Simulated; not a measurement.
# C2GeH4Cl2, a composed functional: a self-consistent calculation at fixed positions

Program: an electronic-structure code (development build), plane waves with its own PAW datasets. The system is an isolated atom, molecule or cluster in a periodic box.

## Input

Lengths are in Å, energies in eV and positions fractional. Keys for the starting density, mixing and convergence are left out.

```yaml
crystal:
  lattice:
    - [16.245286, 0.0, 0.0]
    - [0.0, 13.818591, 0.0]
    - [0.0, 0.0, 14.785053]
  atoms:
    - { symbol: C, position: [0.458395688, 0.45304356, 0.559117822] }
    - { symbol: Ge, position: [0.545825976, 0.543842945, 0.497835156] }
    - { symbol: C, position: [0.389478133, 0.437838613, 0.50888189] }
    - { symbol: H, position: [0.463607, 0.431554201, 0.624521604] }
    - { symbol: Cl, position: [0.49832199, 0.586735114, 0.375478396] }
    - { symbol: H, position: [0.573476059, 0.598260908, 0.562991275] }
    - { symbol: Cl, position: [0.658272051, 0.433199224, 0.469606852] }
    - { symbol: H, position: [0.341727949, 0.401739092, 0.53985021] }
    - { symbol: H, position: [0.388291309, 0.476019022, 0.449168243] }
kpoints:
  mp_grid: { grid: [1, 1, 1], shift: [0.0, 0.0, 0.0] }
magnetization:
  spin_polarized: false
scf:
  occupations: { method: methfessel_paxton, width: 0.0208 }
  lower_state_search: "off"
hamiltonian:
  pseudopotentials: { kind: paw }
  xc: { exchange: pbe, correlation: none }
basis:
  ecutwfc: 420
```

## Result

- Free energy: -6927.5378 eV per cell, -769.7264 eV per atom (its zero depends on the PAW datasets)
- Energy extrapolated to zero smearing: -6927.5378 eV per cell
- Valence electrons: 40
- k-points at the start of the run: 1
- Spin: not polarised

Electrons near each atom are the smooth valence density's integral over a sphere (radii in Å: C 1.06, Ge 1.40, H 0.66, Cl 1.28). The spheres may overlap, only waves up to 11 Å⁻¹ are summed, and the values aren't ionic charges.

| Atom | Electrons |
|---|---|
| C 1 | 4.36 |
| Ge 2 | 13.52 |
| C 3 | 4.62 |
| H 4 | 0.97 |
| Cl 5 | 6.26 |
| H 6 | 0.86 |
| Cl 7 | 6.09 |
| H 8 | 0.95 |
| H 9 | 0.96 |

Long-wave Fourier components of the smooth valence density, as its integral over the cell times exp(-iG·r), in electrons:

| h k l | d, Å | Re | Im |
|---|---|---|---|
| 1 0 0 | 16.245 | -33.6 | 4.93 |
| 0 0 1 | 14.785 | -36.2 | -3.73 |
| 0 1 0 | 13.819 | -35.9 | 1.14 |
| 1 0 1 | 10.934 | 31.7 | -1.63 |
| 1 0 -1 | 10.934 | 28.6 | -8.05 |
| 1 1 0 | 10.526 | 29.4 | -7.29 |
| 1 -1 0 | 10.526 | 30.9 | -1.62 |
| 0 1 1 | 10.096 | 35.2 | 2.66 |
| 0 1 -1 | 10.096 | 30.1 | -3.37 |
| 1 1 1 | 8.575 | -30.6 | 3.02 |
| 1 1 -1 | 8.575 | -22.5 | 9.72 |
| 1 -1 1 | 8.575 | -26.7 | 0.66 |
| 1 -1 -1 | 8.575 | -29.2 | 4.13 |
| 2 0 0 | 8.123 | 19.6 | -5.90 |

This state isn't known to be the ground state.
